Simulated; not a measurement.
# FK3O8, r2SCAN: a self-consistent calculation at fixed positions

Program: an electronic-structure code (development build), plane waves with its own PAW datasets. The cell is a known structure type with other elements put in, at an estimated volume. It was generated, and needn't be a real material.

## Input

Lengths are in Å, energies in eV and positions fractional. Keys for the starting density, mixing and convergence are left out.

```yaml
crystal:
  lattice:
    - [-3.33354, 3.33354, 3.771571]
    - [3.33354, -3.33354, 3.771571]
    - [3.33354, 3.33354, -3.771571]
  atoms:
    - { symbol: F, position: [0.0, 0.0, 0.0] }
    - { symbol: K, position: [0.5, 0.5, 0.0] }
    - { symbol: K, position: [0.75, 0.25, 0.5] }
    - { symbol: K, position: [0.25, 0.75, 0.5] }
    - { symbol: O, position: [0.31733, 0.31733, 0.26966] }
    - { symbol: O, position: [0.68267, 0.95233, 0.0] }
    - { symbol: O, position: [0.04767, 0.04767, 0.73034] }
    - { symbol: O, position: [0.95233, 0.68267, 0.0] }
    - { symbol: O, position: [0.21971, 0.21971, 0.41322] }
    - { symbol: O, position: [0.78029, 0.19351, 0.0] }
    - { symbol: O, position: [0.80649, 0.80649, 0.58678] }
    - { symbol: O, position: [0.19351, 0.78029, 0.0] }
kpoints:
  mp_grid: { grid: [4, 4, 4], shift: [0.5, 0.5, 0.5] }
magnetization:
  spin_polarized: false
scf:
  occupations: { method: fermi_dirac }
  lower_state_search: "off"
hamiltonian:
  pseudopotentials: { kind: paw }
  xc: r2scan
basis:
  ecutwfc: 500
```

## Result

- Free energy: -9961.1887 eV per cell, -830.0991 eV per atom (its zero depends on the PAW datasets)
- Energy extrapolated to zero smearing: -9960.9596 eV per cell
- Valence electrons: 82
- k-points at the start of the run: 11
- Spin: not polarised

Electrons near each atom are the smooth valence density's integral over a sphere (radii in Å: F 0.96, K 1.40, O 0.95). The spheres may overlap, only waves up to 11 Å⁻¹ are summed, and the values aren't ionic charges.

| Atom | Electrons |
|---|---|
| F 1 | 6.63 |
| K 2 | 7.86 |
| K 3 | 7.87 |
| K 4 | 7.87 |
| O 5 | 5.55 |
| O 6 | 5.55 |
| O 7 | 5.55 |
| O 8 | 5.55 |
| O 9 | 5.53 |
| O 10 | 5.53 |
| O 11 | 5.53 |
| O 12 | 5.53 |

Long-wave Fourier components of the smooth valence density, as its integral over the cell times exp(-iG·r), in electrons:

| h k l | d, Å | Re | Im |
|---|---|---|---|
| 0 1 0 | 4.995 | 10.9 | 0.00 |
| 0 1 -1 | 4.995 | 10.9 | 0.00 |
| 1 0 0 | 4.995 | 10.9 | 0.00 |
| 1 0 -1 | 4.995 | 10.9 | 0.00 |
| 0 0 1 | 4.714 | 10.1 | 0.00 |
| 1 -1 0 | 4.714 | 10.1 | 0.00 |
| 1 1 -1 | 3.772 | 5.98 | 0.00 |
| 1 -1 1 | 3.333 | 4.09 | 0.00 |
| 1 -1 -1 | 3.333 | 4.09 | 0.00 |
| 0 2 -1 | 2.945 | 16.3 | -9.50 |
| 1 1 0 | 2.945 | 16.3 | 9.50 |
| 1 1 -2 | 2.945 | 16.3 | 9.50 |
| 2 0 -1 | 2.945 | 16.3 | -9.50 |
| 0 1 1 | 2.773 | -3.90 | 11.6 |

This state isn't known to be the ground state.
